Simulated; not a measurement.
# Pt2LuSi2, PBE: a self-consistent calculation at fixed positions

Program: an electronic-structure code (development build), plane waves with its own PAW datasets. The cell is a known structure type with other elements put in, at an estimated volume. It was generated, and needn't be a real material.

## Input

Lengths are in Å, energies in eV and positions fractional. Keys for the starting density, mixing and convergence are left out.

```yaml
crystal:
  lattice:
    - [0.0, 4.216334, 0.0]
    - [4.216334, 0.0, 0.0]
    - [2.108167, 2.108167, -4.898979]
  atoms:
    - { symbol: Pt, position: [0.75, 0.25, 0.5] }
    - { symbol: Pt, position: [0.25, 0.75, 0.5] }
    - { symbol: Lu, position: [0.0, 0.0, 0.0] }
    - { symbol: Si, position: [0.375, 0.375, 0.25] }
    - { symbol: Si, position: [0.625, 0.625, 0.75] }
kpoints:
  mp_grid: { grid: [5, 5, 4], shift: [0.0, 0.0, 0.5] }
magnetization:
  spin_polarized: false
scf:
  occupations: { method: fermi_dirac }
  lower_state_search: "off"
hamiltonian:
  pseudopotentials: { kind: paw }
  xc: pbe
basis:
  ecutwfc: 420
```

## Result

- Free energy: -41054.7603 eV per cell, -8210.9521 eV per atom (its zero depends on the PAW datasets)
- Energy extrapolated to zero smearing: -41054.7181 eV per cell
- Valence electrons: 69
- k-points at the start of the run: 30
- Spin: not polarised

Electrons near each atom are the smooth valence density's integral over a sphere (radii in Å: Pt 1.40, Lu 1.40, Si 1.40). The spheres may overlap, only waves up to 11 Å⁻¹ are summed, and the values aren't ionic charges.

| Atom | Electrons |
|---|---|
| Pt 1 | 17.25 |
| Pt 2 | 17.25 |
| Lu 3 | 22.74 |
| Si 4 | 3.82 |
| Si 5 | 3.82 |

Long-wave Fourier components of the smooth valence density, as its integral over the cell times exp(-iG·r), in electrons:

| h k l | d, Å | Re | Im |
|---|---|---|---|
| 0 0 1 | 4.899 | -8.27 | 0.00 |
| 0 1 0 | 3.873 | 16.8 | 0.00 |
| 0 1 1 | 3.873 | 16.8 | 0.00 |
| 1 0 0 | 3.873 | 16.8 | 0.00 |
| 1 0 1 | 3.873 | 16.8 | 0.00 |
| 1 1 1 | 2.981 | -2.50 | 0.00 |
| 1 -1 0 | 2.981 | -2.50 | 0.00 |
| 0 1 2 | 2.582 | 16.4 | 0.00 |
| 0 1 -1 | 2.582 | 16.4 | 0.00 |
| 1 0 2 | 2.582 | 16.4 | 0.00 |
| 1 0 -1 | 2.582 | 16.4 | 0.00 |
| 1 1 0 | 2.547 | 33.6 | 0.00 |
| 1 1 2 | 2.547 | 33.6 | 0.00 |
| 1 -1 1 | 2.547 | 33.6 | 0.00 |

This state isn't known to be the ground state.
